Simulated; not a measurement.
# Dy2Co4, a composed functional +U: a self-consistent calculation at fixed positions

Program: an electronic-structure code (development build), plane waves with its own PAW datasets. The cell is a slab in vacuum. It was generated, and needn't be a real material.

## Input

Lengths are in Å, energies in eV and positions fractional. Keys for the starting density, mixing and convergence are left out.

```yaml
crystal:
  lattice:
    - [5.159851, 0.0, 0.0]
    - [2.581084, -4.466062, 0.0]
    - [0.0, 0.0, 19.69726517]
  atoms:
    - { symbol: Dy, position: [0.19698, 0.185079, 0.52748855], spin: 5.0 }
    - { symbol: Dy, position: [0.542911, 0.49003, 0.56846801], spin: 5.0 }
    - { symbol: Co, position: [0.677115, 0.716238, 0.43153199], spin: 3.0 }
    - { symbol: Co, position: [0.177844, 0.675922, 0.44154659], spin: 3.0 }
    - { symbol: Co, position: [0.642171, 0.222372, 0.43527093], spin: 3.0 }
    - { symbol: Co, position: [0.859894, 0.846066, 0.5391348], spin: 3.0 }
kpoints:
  mp_grid: { grid: [4, 4, 1], shift: [0.0, 0.0, 0.0] }
magnetization:
  spin_polarized: true
scf:
  occupations: { method: fermi_dirac }
  lower_state_search: full
hamiltonian:
  pseudopotentials: { kind: paw }
  xc: { exchange: { rpbe: 0.66, rpw86: 0.34 }, correlation: pbesol }
  hubbard:
    projectors: all-electron-ortho-atomic
    sites:
      - { species: Co, l: d, u_eff: 3.44 }
      - { species: Dy, l: f, u_eff: 6.77 }
efield:
  axis: 3
  dipole_correction: true
  amplitude: 0.157
basis:
  ecutwfc: 420
```

## Result

- Free energy: -41856.8620 eV per cell, -6976.1437 eV per atom (its zero depends on the PAW datasets)
- Energy extrapolated to zero smearing: -41856.7737 eV per cell
- Valence electrons: 108
- k-points at the start of the run: 10
- Spin: collinear
- Total spin moment of the cell: about 4.5 μB

Electrons near each atom are the smooth valence density's integral over a sphere (radii in Å: Dy 1.40, Co 1.39). The spheres may overlap, only waves up to 11 Å⁻¹ are summed, and the values aren't ionic charges. The spin moments are the program's own, from other spheres that don't overlap.

| Atom | Electrons | Spin moment, μB |
|---|---|---|
| Dy 1 | 17.85 | 5.40 |
| Dy 2 | 17.83 | 5.40 |
| Co 3 | 16.31 | -1.88 |
| Co 4 | 16.42 | -1.83 |
| Co 5 | 16.36 | -1.82 |
| Co 6 | 16.49 | -1.76 |

Long-wave Fourier components of the smooth valence density, as its integral over the cell times exp(-iG·r), in electrons:

| h k l | d, Å | Re | Im |
|---|---|---|---|
| 0 0 1 | 19.697 | -100 | -4.10 |
| 0 0 2 | 9.849 | 78.9 | 7.00 |
| 0 0 3 | 6.566 | -49.1 | -7.71 |
| 0 0 4 | 4.924 | 17.1 | 5.73 |
| 1 1 0 | 4.468 | 6.68 | 14.0 |
| 1 0 0 | 4.467 | -9.71 | 12.1 |
| 0 1 0 | 4.466 | -8.07 | 9.75 |
| 1 1 1 | 4.358 | -0.95 | -12.1 |
| 1 1 -1 | 4.358 | -9.58 | -14.2 |
| 1 0 1 | 4.357 | 11.0 | -9.26 |
| 1 0 -1 | 4.357 | 4.56 | -11.4 |
| 0 1 1 | 4.356 | 11.2 | -9.28 |
| 0 1 -1 | 4.356 | 1.71 | -8.08 |
| 1 1 2 | 4.069 | -6.41 | 9.35 |

This state isn't known to be the ground state. An open f shell has many self-consistent states, and a run often ends in a higher one.
